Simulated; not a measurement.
# Na3OBrTlSc3B, BLYP: a self-consistent calculation at fixed positions

Program: an electronic-structure code (development build), plane waves with its own PAW datasets. The cell is a stack of two films. It was generated, and needn't be a real material.

## Input

Lengths are in Å, energies in eV and positions fractional. Keys for the starting density, mixing and convergence are left out.

```yaml
crystal:
  lattice:
    - [4.526335, -0.043783, -0.062537]
    - [0.043783, -4.458659, 0.089544]
    - [-0.131995, -0.188999, 9.676048]
  atoms:
    - { symbol: Na, position: [0.710951, 0.278879, 0.34695] }
    - { symbol: Na, position: [0.190894, 0.758394, 0.374286] }
    - { symbol: Na, position: [0.208191, 0.333727, 0.110531] }
    - { symbol: O, position: [0.211687, 0.256013, 0.378039] }
    - { symbol: Br, position: [0.661406, 0.799088, 0.096376] }
    - { symbol: Tl, position: [0.996148, 0.5328, 0.583238] }
    - { symbol: Sc, position: [0.529935, 0.082673, 0.610261] }
    - { symbol: Sc, position: [0.487657, 0.531209, 0.818518] }
    - { symbol: Sc, position: [0.066093, 0.032344, 0.8436] }
    - { symbol: B, position: [0.5371, 0.993248, 0.843801] }
kpoints:
  mp_grid: { grid: [4, 4, 2], shift: [0.5, 0.5, 0.5] }
magnetization:
  spin_polarized: false
scf:
  occupations: { method: fermi_dirac }
  lower_state_search: "off"
hamiltonian:
  pseudopotentials: { kind: paw }
  xc: blyp
basis:
  ecutwfc: 420
```

## Result

- Free energy: -25886.8354 eV per cell, -2588.6835 eV per atom (its zero depends on the PAW datasets)
- Energy extrapolated to zero smearing: -25886.7496 eV per cell
- Valence electrons: 89
- k-points at the start of the run: 16
- Spin: not polarised

Electrons near each atom are the smooth valence density's integral over a sphere (radii in Å: Na 1.40, O 0.95, Br 1.40, Tl 1.40, Sc 1.40, B 1.15). The spheres may overlap, only waves up to 11 Å⁻¹ are summed, and the values aren't ionic charges.

| Atom | Electrons |
|---|---|
| Na 1 | 8.46 |
| Na 2 | 8.64 |
| Na 3 | 8.29 |
| O 4 | 5.58 |
| Br 5 | 6.10 |
| Tl 6 | 11.49 |
| Sc 7 | 9.63 |
| Sc 8 | 9.84 |
| Sc 9 | 9.77 |
| B 10 | 3.02 |

Long-wave Fourier components of the smooth valence density, as its integral over the cell times exp(-iG·r), in electrons:

| h k l | d, Å | Re | Im |
|---|---|---|---|
| 0 0 1 | 9.668 | -10.2 | 6.54 |
| 0 0 2 | 4.834 | -2.80 | 7.91 |
| 1 0 0 | 4.524 | 0.19 | -10.1 |
| 0 1 0 | 4.455 | -3.54 | -9.51 |
| 1 0 -1 | 4.143 | -1.49 | 3.56 |
| 0 1 1 | 4.109 | -1.09 | 6.22 |
| 1 0 1 | 4.054 | -7.88 | -5.67 |
| 0 1 -1 | 3.986 | 8.14 | -1.41 |
| 1 0 -2 | 3.350 | 0.52 | -2.01 |
| 0 1 2 | 3.343 | -1.74 | 6.94 |
| 1 0 2 | 3.258 | 10.7 | 0.05 |
| 0 0 3 | 3.223 | -1.06 | -6.21 |
| 0 1 -2 | 3.213 | -1.20 | -2.73 |
| 1 1 0 | 3.207 | -3.15 | 3.90 |

This state isn't known to be the ground state.
